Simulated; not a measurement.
# PbRb2Cl6, r2SCANh: a self-consistent calculation at fixed positions

Program: an electronic-structure code (development build), plane waves with its own PAW datasets. The cell is strained, with displaced atoms. It was generated, and needn't be a real material.

## Input

Lengths are in Å, energies in eV and positions fractional. Keys for the starting density, mixing and convergence are left out.

```yaml
crystal:
  lattice:
    - [0.007382, 5.255498, 5.249153]
    - [5.252477, 0.005782, 5.250753]
    - [5.241692, 5.246313, 0.016567]
  atoms:
    - { symbol: Pb, position: [0.998183, 0.022912, 0.999877] }
    - { symbol: Rb, position: [0.245805, 0.235594, 0.257269] }
    - { symbol: Rb, position: [0.764909, 0.733737, 0.746891] }
    - { symbol: Cl, position: [0.741659, 0.226344, 0.270782] }
    - { symbol: Cl, position: [0.243866, 0.768537, 0.251462] }
    - { symbol: Cl, position: [0.229604, 0.764296, 0.785711] }
    - { symbol: Cl, position: [0.757363, 0.254633, 0.737238] }
    - { symbol: Cl, position: [0.27973, 0.211324, 0.731805] }
    - { symbol: Cl, position: [0.749498, 0.75836, 0.231876] }
kpoints:
  mp_grid: { grid: [2, 2, 2], shift: [0, 0, 0] }
magnetization:
  spin_polarized: false
scf:
  occupations: { method: fermi_dirac, width: 0.0306 }
hamiltonian:
  pseudopotentials: { kind: paw }
  xc: r2scanh
basis:
  ecutwfc: 500
```

## Result

The hybrid ran on the mesh above. Its free energy and density were then corrected to a 3×3×3 mesh, by adding the change that an r2SCAN run showed between the two meshes.

- Free energy: -24989.8748 eV per cell, -2776.6528 eV per atom (its zero depends on the PAW datasets)
- Valence electrons: 74
- k-points at the start of the run: 8
- Spin: not polarised

Electrons near each atom are the smooth valence density's integral over a sphere (radii in Å: Pb 1.40, Rb 1.40, Cl 1.28). The spheres may overlap, only waves up to 11 Å⁻¹ are summed, and the values aren't ionic charges.

| Atom | Electrons |
|---|---|
| Pb 1 | 11.89 |
| Rb 2 | 7.43 |
| Rb 3 | 7.42 |
| Cl 4 | 6.18 |
| Cl 5 | 6.18 |
| Cl 6 | 6.21 |
| Cl 7 | 6.17 |
| Cl 8 | 6.20 |
| Cl 9 | 6.17 |

Long-wave Fourier components of the smooth valence density, as the integral over the cell of the density times exp(-iG·r), in electrons:

| h k l | d, Å | Re | Im |
|---|---|---|---|
| 1 1 1 | 6.067 | 12.7 | -1.38 |
| 0 1 0 | 6.058 | 15.0 | -1.34 |
| 1 0 0 | 6.056 | 12.1 | 0.25 |
| 0 0 1 | 6.042 | 11.0 | -0.13 |
| 1 0 1 | 5.248 | 8.74 | -0.34 |
| 0 1 1 | 5.243 | 8.78 | 0.91 |
| 1 1 0 | 5.242 | 8.67 | -1.83 |
| 2 1 1 | 3.714 | 10.0 | -0.44 |
| 1 2 1 | 3.713 | 10.4 | -3.54 |
| 1 -1 0 | 3.711 | 9.79 | -2.75 |
| 1 1 2 | 3.708 | 10.3 | 3.39 |
| 0 1 -1 | 3.703 | 9.94 | 2.83 |
| 1 0 -1 | 3.701 | 10.6 | -0.99 |
| 2 1 2 | 3.167 | 9.24 | -1.10 |

This state isn't known to be the ground state.
